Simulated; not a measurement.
# Tl6Pr2, PBE: a self-consistent calculation at fixed positions

Program: an electronic-structure code (development build), plane waves with its own PAW datasets. The cell is a slab in vacuum. It was generated, and needn't be a real material.

## Input

Lengths are in Å, energies in eV and positions fractional. Keys for the starting density, mixing and convergence are left out.

```yaml
crystal:
  lattice:
    - [4.770633, 0.0, 0.0]
    - [-0.05172, -4.77377, 0.0]
    - [0.0, 0.0, 17.388357]
  atoms:
    - { symbol: Tl, position: [0.522338, 0.5542, 0.209038] }
    - { symbol: Tl, position: [0.530737, 0.51839, 0.487915] }
    - { symbol: Tl, position: [0.529113, 0.985133, 0.070519] }
    - { symbol: Tl, position: [0.522551, 0.982583, 0.33995] }
    - { symbol: Tl, position: [0.940184, 0.454335, 0.067446] }
    - { symbol: Tl, position: [0.969114, 0.503804, 0.329744] }
    - { symbol: Pr, position: [0.981128, 0.90857, 0.217391] }
    - { symbol: Pr, position: [0.06825, 0.005407, 0.481833] }
kpoints:
  mp_grid: { grid: [4, 4, 1], shift: [0.0, 0.0, 0.0] }
magnetization:
  spin_polarized: false
scf:
  occupations: { method: fermi_dirac }
  lower_state_search: "off"
hamiltonian:
  pseudopotentials: { kind: paw }
  xc: pbe
basis:
  ecutwfc: 420
```

## Result

- Free energy: -82531.3400 eV per cell, -10316.4175 eV per atom (its zero depends on the PAW datasets)
- Energy extrapolated to zero smearing: -82530.7921 eV per cell
- Valence electrons: 104
- k-points at the start of the run: 10
- Spin: not polarised

Electrons near each atom are the smooth valence density's integral over a sphere (radii in Å: Tl 1.40, Pr 1.40). The spheres may overlap, only waves up to 11 Å⁻¹ are summed, and the values aren't ionic charges.

| Atom | Electrons |
|---|---|
| Tl 1 | 11.48 |
| Tl 2 | 11.31 |
| Tl 3 | 11.26 |
| Tl 4 | 11.38 |
| Tl 5 | 11.26 |
| Tl 6 | 11.43 |
| Pr 7 | 10.60 |
| Pr 8 | 10.37 |

Long-wave Fourier components of the smooth valence density, as its integral over the cell times exp(-iG·r), in electrons:

| h k l | d, Å | Re | Im |
|---|---|---|---|
| 0 0 1 | 17.388 | -9.23 | -59.6 |
| 0 0 2 | 8.694 | 5.95 | -3.24 |
| 0 0 3 | 5.796 | -6.08 | -11.3 |
| 0 1 0 | 4.774 | -2.57 | 8.50 |
| 1 0 0 | 4.770 | -3.21 | 9.37 |
| 0 1 1 | 4.603 | 8.24 | -0.02 |
| 0 1 -1 | 4.603 | -8.25 | -2.79 |
| 1 0 1 | 4.600 | 8.31 | 6.09 |
| 1 0 -1 | 4.600 | -5.76 | 4.79 |
| 0 0 4 | 4.347 | 14.2 | -13.4 |
| 0 1 2 | 4.184 | 1.89 | -5.45 |
| 0 1 -2 | 4.184 | 0.27 | -9.97 |
| 1 0 2 | 4.182 | 0.37 | -0.09 |
| 1 0 -2 | 4.182 | -5.08 | -3.48 |

This state isn't known to be the ground state.
